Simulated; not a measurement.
# Sn4Li6, a composed functional: a self-consistent calculation at fixed positions

Program: an electronic-structure code (development build), plane waves with its own PAW datasets. The cell is a known structure type with other elements put in, at an estimated volume. It was generated, and needn't be a real material.

## Input

Lengths are in Å, energies in eV and positions fractional. Keys for the starting density, mixing and convergence are left out.

```yaml
crystal:
  lattice:
    - [3.866088, 3.959191, 0.0]
    - [3.866088, -3.959191, 0.0]
    - [2.042083, 0.0, -7.510928]
  atoms:
    - { symbol: Sn, position: [0.8777, 0.31344, 0.8396] }
    - { symbol: Sn, position: [0.68656, 0.1223, 0.6604] }
    - { symbol: Sn, position: [0.1223, 0.68656, 0.1604] }
    - { symbol: Sn, position: [0.31344, 0.8777, 0.3396] }
    - { symbol: Li, position: [0.75921, 0.66429, 0.51484] }
    - { symbol: Li, position: [0.33571, 0.24079, 0.98516] }
    - { symbol: Li, position: [0.24079, 0.33571, 0.48516] }
    - { symbol: Li, position: [0.66429, 0.75921, 0.01484] }
    - { symbol: Li, position: [0.16063, 0.83937, 0.75] }
    - { symbol: Li, position: [0.83937, 0.16063, 0.25] }
kpoints:
  mp_grid: { grid: [2, 2, 2], shift: [0, 0, 0] }
magnetization:
  spin_polarized: false
scf:
  occupations: { method: cold, width: 0.2955 }
hamiltonian:
  pseudopotentials: { kind: paw }
  xc:
    exchange: pbe
    correlation: pbe
    exx: { coeff: 0.446, omega: 0.275 }
basis:
  ecutwfc: 420
```

## Result

The hybrid ran on the mesh above. Its free energy and density were then corrected to a 4×4×3 mesh, by adding the change that a PBE run showed between the two meshes.

- Free energy: -25354.8088 eV per cell, -2535.4809 eV per atom (its zero depends on the PAW datasets)
- Valence electrons: 74
- k-points at the start of the run: 6
- Spin: not polarised

Electrons near each atom are the smooth valence density's integral over a sphere (radii in Å: Sn 1.40, Li 1.40). The spheres may overlap, only waves up to 11 Å⁻¹ are summed, and the values aren't ionic charges.

| Atom | Electrons |
|---|---|
| Sn 1 | 12.50 |
| Sn 2 | 12.50 |
| Sn 3 | 12.50 |
| Sn 4 | 12.50 |
| Li 5 | 2.51 |
| Li 6 | 2.51 |
| Li 7 | 2.51 |
| Li 8 | 2.51 |
| Li 9 | 2.46 |
| Li 10 | 2.46 |

Long-wave Fourier components of the smooth valence density, as its integral over the cell times exp(-iG·r), in electrons:

| h k l | d, Å | Re | Im |
|---|---|---|---|
| 0 1 0 | 5.430 | 8.08 | 0.00 |
| 1 0 0 | 5.430 | 8.08 | 0.00 |
| 0 1 1 | 4.864 | 16.0 | 0.00 |
| 1 0 1 | 4.864 | -16.0 | 0.00 |
| 0 1 -1 | 4.049 | -33.7 | 0.00 |
| 1 0 -1 | 4.049 | 33.7 | 0.00 |
| 1 -1 0 | 3.959 | -31.7 | 0.00 |
| 0 0 2 | 3.756 | -12.7 | 0.00 |
| 1 1 0 | 3.731 | 10.7 | 0.00 |
| 1 -1 1 | 3.502 | -8.31 | 0.00 |
| 1 -1 -1 | 3.502 | 8.31 | 0.00 |
| 0 1 2 | 3.408 | -1.27 | 0.00 |
| 1 0 2 | 3.408 | -1.27 | 0.00 |
| 1 1 2 | 3.082 | 12.1 | 0.00 |

This state isn't known to be the ground state.
